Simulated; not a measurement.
# NiY, PBE: a self-consistent calculation at fixed positions

Program: an electronic-structure code (development build), plane waves with its own PAW datasets. The cell is a known structure type with other elements put in, then strained and with its atoms displaced. It was generated, and needn't be a real material.

## Input

Lengths are in Å, energies in eV and positions fractional. Keys for the starting density, mixing and convergence are left out.

```yaml
crystal:
  lattice:
    - [3.418887, -0.068152, 0.047311]
    - [-0.068152, 3.362643, -0.007704]
    - [0.047311, -0.007704, 3.396492]
  atoms:
    - { symbol: Ni, position: [0.979108, 0.014999, 0.993444] }
    - { symbol: "Y", position: [0.503352, 0.501895, 0.496748] }
kpoints:
  mp_grid: { grid: [5, 5, 5], shift: [0.0, 0.0, 0.5] }
magnetization:
  spin_polarized: false
scf:
  occupations: { method: fermi_dirac }
  lower_state_search: "off"
hamiltonian:
  pseudopotentials: { kind: paw }
  xc: pbe
basis:
  ecutwfc: 420
```

## Result

- Free energy: -9689.1266 eV per cell, -4844.5633 eV per atom (its zero depends on the PAW datasets)
- Energy extrapolated to zero smearing: -9689.0952 eV per cell
- Valence electrons: 29
- k-points at the start of the run: 63
- Spin: not polarised

Electrons near each atom are the smooth valence density's integral over a sphere (radii in Å: Ni 1.38, Y 1.40). The spheres may overlap, only waves up to 11 Å⁻¹ are summed, and the values aren't ionic charges.

| Atom | Electrons |
|---|---|
| Ni 1 | 17.50 |
| Y 2 | 8.93 |

Long-wave Fourier components of the smooth valence density, as its integral over the cell times exp(-iG·r), in electrons:

| h k l | d, Å | Re | Im |
|---|---|---|---|
| 1 0 0 | 3.416 | 8.32 | 2.03 |
| 0 0 1 | 3.396 | 8.43 | 0.47 |
| 0 1 0 | 3.361 | 8.39 | -1.29 |
| 1 -1 0 | 2.445 | 15.8 | 2.68 |
| 1 0 1 | 2.442 | 15.9 | 2.08 |
| 0 1 -1 | 2.393 | 15.7 | -1.74 |
| 0 1 1 | 2.384 | 15.8 | -0.60 |
| 1 0 -1 | 2.376 | 15.7 | 0.92 |
| 1 1 0 | 2.349 | 15.6 | 0.32 |
| 1 -1 1 | 2.006 | 7.15 | 2.71 |
| 1 -1 -1 | 1.963 | 7.29 | 1.96 |
| 1 1 1 | 1.947 | 7.40 | 0.83 |
| 1 1 -1 | 1.917 | 7.40 | 0.10 |
| 2 0 0 | 1.708 | 10.7 | 2.28 |

This state isn't known to be the ground state.
